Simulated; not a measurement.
# Mg4Se8, revPBE: a self-consistent calculation at fixed positions

Program: an electronic-structure code (development build), plane waves with its own PAW datasets. The cell is a known structure type with other elements put in, at an estimated volume, with no exact symmetry. It was generated, and needn't be a real material.

## Input

Lengths are in Å, energies in eV and positions fractional. Keys for the starting density, mixing and convergence are left out.

```yaml
crystal:
  lattice:
    - [6.54059404, 0.10396842, -0.09474287]
    - [0.10396842, 6.38349964, 0.05726025]
    - [-0.09474287, 0.05726025, 7.03118793]
  atoms:
    - { symbol: Mg, position: [0.022703, 0.992802, 0.989689] }
    - { symbol: Mg, position: [0.504365, 0.984442, 0.506822] }
    - { symbol: Mg, position: [0.496687, 0.497978, 0.980447] }
    - { symbol: Mg, position: [0.996534, 0.508788, 0.506529] }
    - { symbol: Se, position: [0.396796, 0.406418, 0.404325] }
    - { symbol: Se, position: [0.137034, 0.62105, 0.898436] }
    - { symbol: Se, position: [0.885129, 0.119003, 0.613374] }
    - { symbol: Se, position: [0.6054, 0.91055, 0.117027] }
    - { symbol: Se, position: [0.599997, 0.623038, 0.599353] }
    - { symbol: Se, position: [0.888857, 0.371899, 0.089024] }
    - { symbol: Se, position: [0.121141, 0.893057, 0.37801] }
    - { symbol: Se, position: [0.392048, 0.088581, 0.895558] }
kpoints:
  mp_grid: { grid: [3, 3, 3], shift: [0.0, 0.0, 0.5] }
magnetization:
  spin_polarized: false
scf:
  occupations: { method: fermi_dirac }
  lower_state_search: "off"
hamiltonian:
  pseudopotentials: { kind: paw }
  xc: revpbe
basis:
  ecutwfc: 420
```

## Result

- Free energy: -51498.9856 eV per cell, -4291.5821 eV per atom (its zero depends on the PAW datasets)
- Energy extrapolated to zero smearing: -51498.9828 eV per cell
- Valence electrons: 168
- k-points at the start of the run: 14
- Spin: not polarised

Electrons near each atom are the smooth valence density's integral over a sphere (radii in Å: Mg 1.40, Se 1.40). The spheres may overlap, only waves up to 11 Å⁻¹ are summed, and the values aren't ionic charges.

| Atom | Electrons |
|---|---|
| Mg 1 | 8.92 |
| Mg 2 | 8.94 |
| Mg 3 | 8.84 |
| Mg 4 | 8.74 |
| Se 5 | 14.97 |
| Se 6 | 14.98 |
| Se 7 | 14.90 |
| Se 8 | 15.02 |
| Se 9 | 15.09 |
| Se 10 | 14.88 |
| Se 11 | 14.90 |
| Se 12 | 15.08 |

Long-wave Fourier components of the smooth valence density, as its integral over the cell times exp(-iG·r), in electrons:

| h k l | d, Å | Re | Im |
|---|---|---|---|
| 0 0 1 | 7.028 | 0.99 | 2.20 |
| 1 0 0 | 6.536 | -4.16 | -3.57 |
| 0 1 0 | 6.380 | 3.58 | 2.51 |
| 1 0 -1 | 4.856 | 2.66 | -2.49 |
| 0 1 1 | 4.766 | 4.31 | -4.81 |
| 1 0 1 | 4.720 | 2.65 | -3.39 |
| 0 1 -1 | 4.683 | 3.29 | -0.52 |
| 1 1 0 | 4.642 | 6.57 | -3.20 |
| 1 -1 0 | 4.493 | -5.81 | 4.42 |
| 1 1 -1 | 3.886 | -12.7 | -0.60 |
| 1 1 1 | 3.861 | -10.5 | 1.08 |
| 1 -1 -1 | 3.842 | -16.1 | -2.98 |
| 1 -1 1 | 3.732 | -20.1 | -2.67 |
| 0 0 2 | 3.514 | 52.9 | 1.82 |

This state isn't known to be the ground state.
